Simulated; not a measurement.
# Rh2O4, a composed functional: a self-consistent calculation at fixed positions

Program: an electronic-structure code (development build), plane waves with its own PAW datasets. The cell is a known structure type with other elements put in, at an estimated volume. It was generated, and needn't be a real material.

## Input

Lengths are in Å, energies in eV and positions fractional. Keys for the starting density, mixing and convergence are left out.

```yaml
crystal:
  lattice:
    - [4.46294227, 0.0, 0.0]
    - [0.0, 4.46294227, 0.0]
    - [0.0, 0.0, 3.12078607]
  atoms:
    - { symbol: Rh, position: [0.0, 0.0, 0.0] }
    - { symbol: Rh, position: [0.5, 0.5, 0.5] }
    - { symbol: O, position: [0.311, 0.311, 0.0] }
    - { symbol: O, position: [0.189, 0.811, 0.5] }
    - { symbol: O, position: [0.689, 0.689, 0.0] }
    - { symbol: O, position: [0.811, 0.189, 0.5] }
kpoints:
  mp_grid: { grid: [4, 4, 6], shift: [0.5, 0.5, 0.0] }
magnetization:
  spin_polarized: false
scf:
  occupations: { method: gaussian, width: 0.0395 }
  lower_state_search: "off"
hamiltonian:
  pseudopotentials: { kind: paw }
  xc: { exchange: rpbe, correlation: lyp }
basis:
  ecutwfc: 420
```

## Result

- Free energy: -15089.6780 eV per cell, -2514.9463 eV per atom (its zero depends on the PAW datasets)
- Energy extrapolated to zero smearing: -15089.6736 eV per cell
- Valence electrons: 58
- k-points at the start of the run: 12
- Spin: not polarised

Electrons near each atom are the smooth valence density's integral over a sphere (radii in Å: Rh 1.40, O 0.95). The spheres may overlap, only waves up to 11 Å⁻¹ are summed, and the values aren't ionic charges.

| Atom | Electrons |
|---|---|
| Rh 1 | 16.98 |
| Rh 2 | 16.98 |
| O 3 | 5.74 |
| O 4 | 5.74 |
| O 5 | 5.74 |
| O 6 | 5.74 |

Long-wave Fourier components of the smooth valence density, as its integral over the cell times exp(-iG·r), in electrons:

| h k l | d, Å | Re | Im |
|---|---|---|---|
| 1 1 0 | 3.156 | 24.3 | 0.00 |
| 1 -1 0 | 3.156 | 24.3 | 0.00 |
| 0 1 1 | 2.558 | 12.3 | 0.00 |
| 0 1 -1 | 2.558 | 12.3 | 0.00 |
| 1 0 1 | 2.558 | 12.3 | 0.00 |
| 1 0 -1 | 2.558 | 12.3 | 0.00 |
| 0 2 0 | 2.232 | 5.70 | 0.00 |
| 2 0 0 | 2.232 | 5.70 | 0.00 |
| 1 1 1 | 2.219 | -11.7 | 0.00 |
| 1 1 -1 | 2.219 | -11.7 | 0.00 |
| 1 -1 1 | 2.219 | 11.7 | 0.00 |
| 1 -1 -1 | 2.219 | 11.7 | 0.00 |
| 1 2 0 | 1.996 | 7.79 | 0.00 |
| 1 -2 0 | 1.996 | -7.79 | 0.00 |

This state isn't known to be the ground state.
